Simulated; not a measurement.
# Si2Cu2Lu2, PBE: a self-consistent calculation at fixed positions

Program: an electronic-structure code (development build), plane waves with its own PAW datasets. The cell is strained, with displaced atoms. It was generated, and needn't be a real material.

## Input

Lengths are in Å, energies in eV and positions fractional. Keys for the starting density, mixing and convergence are left out.

```yaml
crystal:
  lattice:
    - [2.044447, 3.544867, -0.000846]
    - [-2.04852, 3.547218, 0.001589]
    - [-0.00415, 0.000732, 6.979027]
  atoms:
    - { symbol: Si, position: [0.314514, 0.312733, 0.767128] }
    - { symbol: Si, position: [0.645497, 0.65542, 0.221279] }
    - { symbol: Cu, position: [0.299768, 0.336272, 0.244248] }
    - { symbol: Cu, position: [0.700494, 0.667382, 0.763688] }
    - { symbol: Lu, position: [0.94973, 0.027561, 0.001141] }
    - { symbol: Lu, position: [0.024767, 0.961223, 0.49862] }
kpoints:
  mp_grid: { grid: [5, 5, 3], shift: [0.5, 0.0, 0.5] }
magnetization:
  spin_polarized: false
scf:
  occupations: { method: fermi_dirac }
  lower_state_search: "off"
hamiltonian:
  pseudopotentials: { kind: paw }
  xc: pbe
basis:
  ecutwfc: 420
```

## Result

- Free energy: -43990.0199 eV per cell, -7331.6700 eV per atom (its zero depends on the PAW datasets)
- Energy extrapolated to zero smearing: -43989.9830 eV per cell
- Valence electrons: 96
- k-points at the start of the run: 38
- Spin: not polarised

Electrons near each atom are the smooth valence density's integral over a sphere (radii in Å: Si 1.40, Cu 1.40, Lu 1.40). The spheres may overlap, only waves up to 11 Å⁻¹ are summed, and the values aren't ionic charges.

| Atom | Electrons |
|---|---|
| Si 1 | 3.68 |
| Si 2 | 3.61 |
| Cu 3 | 18.91 |
| Cu 4 | 18.97 |
| Lu 5 | 23.06 |
| Lu 6 | 22.84 |

Long-wave Fourier components of the smooth valence density, as the integral over the cell of the density times exp(-iG·r), in electrons:

| h k l | d, Å | Re | Im |
|---|---|---|---|
| 0 0 1 | 6.979 | 3.15 | -0.38 |
| 0 1 0 | 3.547 | 19.3 | 1.29 |
| 1 1 0 | 3.546 | 14.8 | 4.19 |
| 1 0 0 | 3.543 | 25.1 | 2.73 |
| 0 0 2 | 3.490 | 3.48 | 1.36 |
| 0 1 1 | 3.163 | -24.2 | -6.33 |
| 1 1 1 | 3.162 | 18.6 | -0.75 |
| 1 1 -1 | 3.161 | -21.5 | 1.34 |
| 1 0 -1 | 3.160 | 24.7 | 8.98 |
| 0 1 -1 | 3.160 | 22.6 | -6.88 |
| 1 0 1 | 3.158 | -27.5 | 9.08 |
| 0 1 2 | 2.489 | 40.7 | 0.59 |
| 1 1 2 | 2.487 | 50.1 | 2.38 |
| 1 0 -2 | 2.487 | 40.5 | 2.88 |

This state isn't known to be the ground state.
